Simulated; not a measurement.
# Ti2F6, PBE: a self-consistent calculation at fixed positions

Program: an electronic-structure code (development build), plane waves with its own PAW datasets. The cell is a known structure type with other elements put in, at an estimated volume. It was generated, and needn't be a real material.

## Input

Lengths are in Å, energies in eV and positions fractional. Keys for the starting density, mixing and convergence are left out.

```yaml
crystal:
  lattice:
    - [5.008584, 0.0, 0.0]
    - [-2.504292, 1.445855, 4.546481]
    - [2.504292, -4.337564, 0.0]
  atoms:
    - { symbol: Ti, position: [0.0, 0.0, 0.0], spin: 1.0 }
    - { symbol: Ti, position: [0.5, 0.5, 0.5], spin: 1.0 }
    - { symbol: F, position: [0.8838, 0.75, 0.25] }
    - { symbol: F, position: [0.25, 0.75, 0.6162] }
    - { symbol: F, position: [0.6162, 0.75, 0.8838] }
    - { symbol: F, position: [0.1162, 0.25, 0.75] }
    - { symbol: F, position: [0.75, 0.25, 0.3838] }
    - { symbol: F, position: [0.3838, 0.25, 0.1162] }
kpoints:
  mp_grid: { grid: [4, 4, 4], shift: [0.0, 0.0, 0.0] }
magnetization:
  spin_polarized: true
scf:
  occupations: { method: fermi_dirac }
hamiltonian:
  pseudopotentials: { kind: paw }
  xc: pbe
basis:
  ecutwfc: 420
```

## Result

- Free energy: -9859.3091 eV per cell, -1232.4136 eV per atom (its zero depends on the PAW datasets)
- Energy extrapolated to zero smearing: -9859.2175 eV per cell
- Valence electrons: 66
- k-points at the start of the run: 36 (the crystal's symmetry wasn't imposed)
- Spin: collinear
- Total spin moment of the cell: about 2.0 μB

Electrons near each atom are the smooth valence density's integral over a sphere (radii in Å: Ti 1.40, F 0.96). The spheres may overlap, only waves up to 11 Å⁻¹ are summed, and the values aren't ionic charges. The spin moments are the program's own, from other spheres that don't overlap.

| Atom | Electrons | Spin moment, μB |
|---|---|---|
| Ti 1 | 11.68 | 0.72 |
| Ti 2 | 11.68 | 0.72 |
| F 3 | 6.76 | 0.00 |
| F 4 | 6.76 | 0.00 |
| F 5 | 6.76 | 0.00 |
| F 6 | 6.76 | 0.00 |
| F 7 | 6.76 | 0.00 |
| F 8 | 6.76 | 0.00 |

Long-wave Fourier components of the smooth valence density, as its integral over the cell times exp(-iG·r), in electrons:

| h k l | d, Å | Re | Im |
|---|---|---|---|
| 0 1 -1 | 3.660 | 20.3 | 0.00 |
| 1 -1 0 | 3.660 | 20.3 | 0.00 |
| 1 0 1 | 3.660 | 20.3 | 0.00 |
| 0 1 1 | 2.681 | 9.75 | 0.00 |
| 1 1 0 | 2.681 | 9.75 | 0.00 |
| 1 -2 1 | 2.681 | 9.75 | 0.00 |
| 1 0 -1 | 2.504 | -1.65 | 0.00 |
| 1 -1 2 | 2.504 | -1.65 | 0.00 |
| 2 -1 1 | 2.504 | -1.65 | 0.00 |
| 0 2 0 | 2.273 | -15.9 | 0.00 |
| 1 1 -1 | 2.193 | -21.8 | 0.00 |
| 1 -2 2 | 2.193 | 21.8 | 0.00 |
| 1 0 2 | 2.193 | -21.8 | 0.00 |
| 1 -1 -1 | 2.193 | 21.8 | 0.00 |

This state isn't known to be the ground state.
